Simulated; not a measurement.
# Zn2Pb2Cs2, r2SCAN: a self-consistent calculation at fixed positions

Program: an electronic-structure code (development build), plane waves with its own PAW datasets. The cell is a known structure type with other elements put in, then strained and with its atoms displaced. It was generated, and needn't be a real material.

## Input

Lengths are in Å, energies in eV and positions fractional. Keys for the starting density, mixing and convergence are left out.

```yaml
crystal:
  lattice:
    - [5.070258, -0.015687, -0.016066]
    - [-2.548714, 4.332603, 0.016957]
    - [-0.032533, 0.020866, 10.293397]
  atoms:
    - { symbol: Zn, position: [0.338549, 0.696152, 0.753557] }
    - { symbol: Zn, position: [0.648783, 0.340657, 0.242335] }
    - { symbol: Pb, position: [0.338864, 0.664742, 0.279482] }
    - { symbol: Pb, position: [0.712655, 0.345459, 0.741224] }
    - { symbol: Cs, position: [0.992951, 0.97519, 0.013434] }
    - { symbol: Cs, position: [0.957863, 0.972656, 0.500066] }
kpoints:
  mp_grid: { grid: [4, 4, 2], shift: [0.5, 0.5, 0.5] }
magnetization:
  spin_polarized: false
scf:
  occupations: { method: fermi_dirac }
  lower_state_search: "off"
hamiltonian:
  pseudopotentials: { kind: paw }
  xc: r2scan
basis:
  ecutwfc: 500
```

## Result

- Free energy: -41864.5950 eV per cell, -6977.4325 eV per atom (its zero depends on the PAW datasets)
- Energy extrapolated to zero smearing: -41864.4951 eV per cell
- Valence electrons: 70
- k-points at the start of the run: 16
- Spin: not polarised

Electrons near each atom are the smooth valence density's integral over a sphere (radii in Å: Zn 1.40, Pb 1.40, Cs 1.40). The spheres may overlap, only waves up to 11 Å⁻¹ are summed, and the values aren't ionic charges.

| Atom | Electrons |
|---|---|
| Zn 1 | 11.04 |
| Zn 2 | 11.02 |
| Pb 3 | 12.05 |
| Pb 4 | 12.06 |
| Cs 5 | 6.69 |
| Cs 6 | 6.70 |

Long-wave Fourier components of the smooth valence density, as its integral over the cell times exp(-iG·r), in electrons:

| h k l | d, Å | Re | Im |
|---|---|---|---|
| 0 0 1 | 10.293 | -2.38 | -0.46 |
| 0 0 2 | 5.147 | -30.6 | 1.26 |
| 1 -1 0 | 4.386 | -11.1 | -0.11 |
| 1 0 0 | 4.362 | -8.83 | 2.37 |
| 0 1 0 | 4.325 | -9.48 | 3.02 |
| 1 -1 -1 | 4.046 | 1.85 | 2.71 |
| 1 -1 1 | 4.024 | -0.16 | -7.50 |
| 1 0 -1 | 4.021 | 2.27 | -2.83 |
| 1 0 1 | 4.011 | -0.61 | 3.19 |
| 0 1 1 | 3.993 | -0.19 | -0.33 |
| 0 1 -1 | 3.981 | 1.99 | -2.37 |
| 0 0 3 | 3.431 | 3.82 | -2.17 |
| 1 -1 -2 | 3.351 | 29.6 | 1.86 |
| 1 0 -2 | 3.333 | 18.6 | 1.73 |

This state isn't known to be the ground state.
